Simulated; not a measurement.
# Te4Br4Cd6, r2SCAN: a self-consistent calculation at fixed positions

Program: an electronic-structure code (development build), plane waves with its own PAW datasets. The cell is a known structure type with other elements put in, at an estimated volume, with no exact symmetry. It was generated, and needn't be a real material.

## Input

Lengths are in Å, energies in eV and positions fractional. Keys for the starting density, mixing and convergence are left out.

```yaml
crystal:
  lattice:
    - [-4.40321134, 4.75155592, 4.67366779]
    - [4.60447485, -4.723851, 4.84722637]
    - [4.36956987, 4.69020851, -4.64596286]
  atoms:
    - { symbol: Te, position: [0.570351, 0.572475, 0.559174] }
    - { symbol: Te, position: [0.4934, 0.023835, 0.976717] }
    - { symbol: Te, position: [0.945061, 0.484687, 0.998991] }
    - { symbol: Te, position: [0.014193, 0.948834, 0.505601] }
    - { symbol: Br, position: [0.00135, 0.048261, 0.049784] }
    - { symbol: Br, position: [0.529069, 0.010833, 0.500576] }
    - { symbol: Br, position: [0.443862, 0.49559, 0.97873] }
    - { symbol: Br, position: [0.004812, 0.461791, 0.484561] }
    - { symbol: Cd, position: [0.230355, 0.573813, 0.334636] }
    - { symbol: Cd, position: [0.774914, 0.94421, 0.199977] }
    - { symbol: Cd, position: [0.323096, 0.262879, 0.581589] }
    - { symbol: Cd, position: [0.165658, 0.767514, 0.957826] }
    - { symbol: Cd, position: [0.55069, 0.320724, 0.286667] }
    - { symbol: Cd, position: [0.956516, 0.205996, 0.72547] }
kpoints:
  mp_grid: { grid: [3, 3, 3], shift: [0.5, 0.0, 0.5] }
magnetization:
  spin_polarized: false
scf:
  occupations: { method: cold, width: 0.1064 }
  lower_state_search: "off"
hamiltonian:
  pseudopotentials: { kind: paw }
  xc: r2scan
basis:
  ecutwfc: 500
```

## Result

- Free energy: -88766.6142 eV per cell, -6340.4724 eV per atom (its zero depends on the PAW datasets)
- Energy extrapolated to zero smearing: -88766.6142 eV per cell
- Valence electrons: 212
- k-points at the start of the run: 14
- Spin: not polarised

Electrons near each atom are the smooth valence density's integral over a sphere (radii in Å: Te 1.40, Br 1.40, Cd 1.40). The spheres may overlap, only waves up to 11 Å⁻¹ are summed, and the values aren't ionic charges.

| Atom | Electrons |
|---|---|
| Te 1 | 14.40 |
| Te 2 | 14.25 |
| Te 3 | 14.31 |
| Te 4 | 14.35 |
| Br 5 | 6.15 |
| Br 6 | 6.10 |
| Br 7 | 6.12 |
| Br 8 | 6.15 |
| Cd 9 | 18.75 |
| Cd 10 | 18.75 |
| Cd 11 | 18.70 |
| Cd 12 | 18.67 |
| Cd 13 | 19.08 |
| Cd 14 | 18.92 |

Long-wave Fourier components of the smooth valence density, as its integral over the cell times exp(-iG·r), in electrons:

| h k l | d, Å | Re | Im |
|---|---|---|---|
| 1 0 0 | 6.722 | 7.25 | -13.6 |
| 0 1 -1 | 6.681 | -0.42 | 17.7 |
| 0 1 0 | 6.672 | -0.99 | -16.1 |
| 1 -1 0 | 6.527 | 2.62 | 7.78 |
| 0 0 1 | 6.478 | -8.20 | -12.7 |
| 1 0 -1 | 6.388 | 1.63 | -10.0 |
| 1 1 -1 | 4.757 | -56.9 | 4.41 |
| 1 -1 1 | 4.721 | -49.0 | -0.01 |
| 1 -1 -1 | 4.484 | -47.7 | -10.0 |
| 1 1 0 | 3.901 | 18.1 | 32.6 |
| 0 2 -1 | 3.896 | -11.5 | 36.5 |
| 1 -2 1 | 3.856 | -16.3 | -41.6 |
| 1 0 1 | 3.851 | 22.7 | 24.2 |
| 2 -1 0 | 3.814 | -25.0 | 39.2 |

This state isn't known to be the ground state.
